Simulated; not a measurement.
# Ni2O4H4, BLYP: a self-consistent calculation at fixed positions

Program: an electronic-structure code (development build), plane waves with its own PAW datasets. The cell is a known structure type with other elements put in, at an estimated volume. It was generated, and needn't be a real material.

## Input

Lengths are in Å, energies in eV and positions fractional. Keys for the starting density, mixing and convergence are left out.

```yaml
crystal:
  lattice:
    - [3.043371, 0.0, 0.0]
    - [1.521685, -6.210657, 0.0]
    - [0.0, 0.0, -3.84238]
  atoms:
    - { symbol: Ni, position: [0.6863, 0.6274, 0.75] }
    - { symbol: Ni, position: [0.3137, 0.3726, 0.25] }
    - { symbol: O, position: [0.2842, 0.4316, 0.75] }
    - { symbol: O, position: [0.7158, 0.5684, 0.25] }
    - { symbol: O, position: [0.0724, 0.8552, 0.75] }
    - { symbol: O, position: [0.9276, 0.1448, 0.25] }
    - { symbol: H, position: [0.006582, 0.986836, 0.618251] }
    - { symbol: H, position: [0.993418, 0.013164, 0.118251] }
    - { symbol: H, position: [0.993418, 0.013164, 0.381749] }
    - { symbol: H, position: [0.006582, 0.986836, 0.881749] }
kpoints:
  mp_grid: { grid: [6, 3, 5], shift: [0.0, 0.0, 0.0] }
magnetization:
  spin_polarized: false
scf:
  occupations: { method: fermi_dirac }
  lower_state_search: "off"
hamiltonian:
  pseudopotentials: { kind: paw }
  xc: blyp
total_charge: 1
basis:
  ecutwfc: 420
```

## Result

- Free energy: -14037.2137 eV per cell, -1403.7214 eV per atom (its zero depends on the PAW datasets)
- Energy extrapolated to zero smearing: -14037.1304 eV per cell
- Valence electrons: 63
- k-points at the start of the run: 30
- Spin: not polarised

Electrons near each atom are the smooth valence density's integral over a sphere (radii in Å: Ni 1.38, O 0.95, H 0.66). The spheres may overlap, only waves up to 11 Å⁻¹ are summed, and the values aren't ionic charges.

| Atom | Electrons |
|---|---|
| Ni 1 | 18.04 |
| Ni 2 | 18.04 |
| O 3 | 5.61 |
| O 4 | 5.61 |
| O 5 | 6.02 |
| O 6 | 6.02 |
| H 7 | 1.21 |
| H 8 | 1.21 |
| H 9 | 1.21 |
| H 10 | 1.21 |

Long-wave Fourier components of the smooth valence density, as its integral over the cell times exp(-iG·r), in electrons:

| h k l | d, Å | Re | Im |
|---|---|---|---|
| 0 1 0 | 6.211 | -23.3 | 0.00 |
| 0 1 1 | 3.268 | -23.6 | 0.00 |
| 0 1 -1 | 3.268 | 23.6 | 0.00 |
| 0 2 0 | 3.105 | 4.99 | 0.00 |
| 1 0 0 | 2.956 | -2.43 | 0.00 |
| 1 1 0 | 2.956 | -2.43 | 0.00 |
| 1 -1 0 | 2.452 | 30.5 | 0.00 |
| 1 2 0 | 2.452 | 30.5 | 0.00 |
| 0 2 1 | 2.415 | 10.7 | 0.00 |
| 0 2 -1 | 2.415 | -10.7 | 0.00 |
| 1 0 1 | 2.343 | -11.4 | 0.00 |
| 1 0 -1 | 2.343 | 11.4 | 0.00 |
| 1 1 1 | 2.343 | 11.4 | 0.00 |
| 1 1 -1 | 2.343 | -11.4 | 0.00 |

This state isn't known to be the ground state.
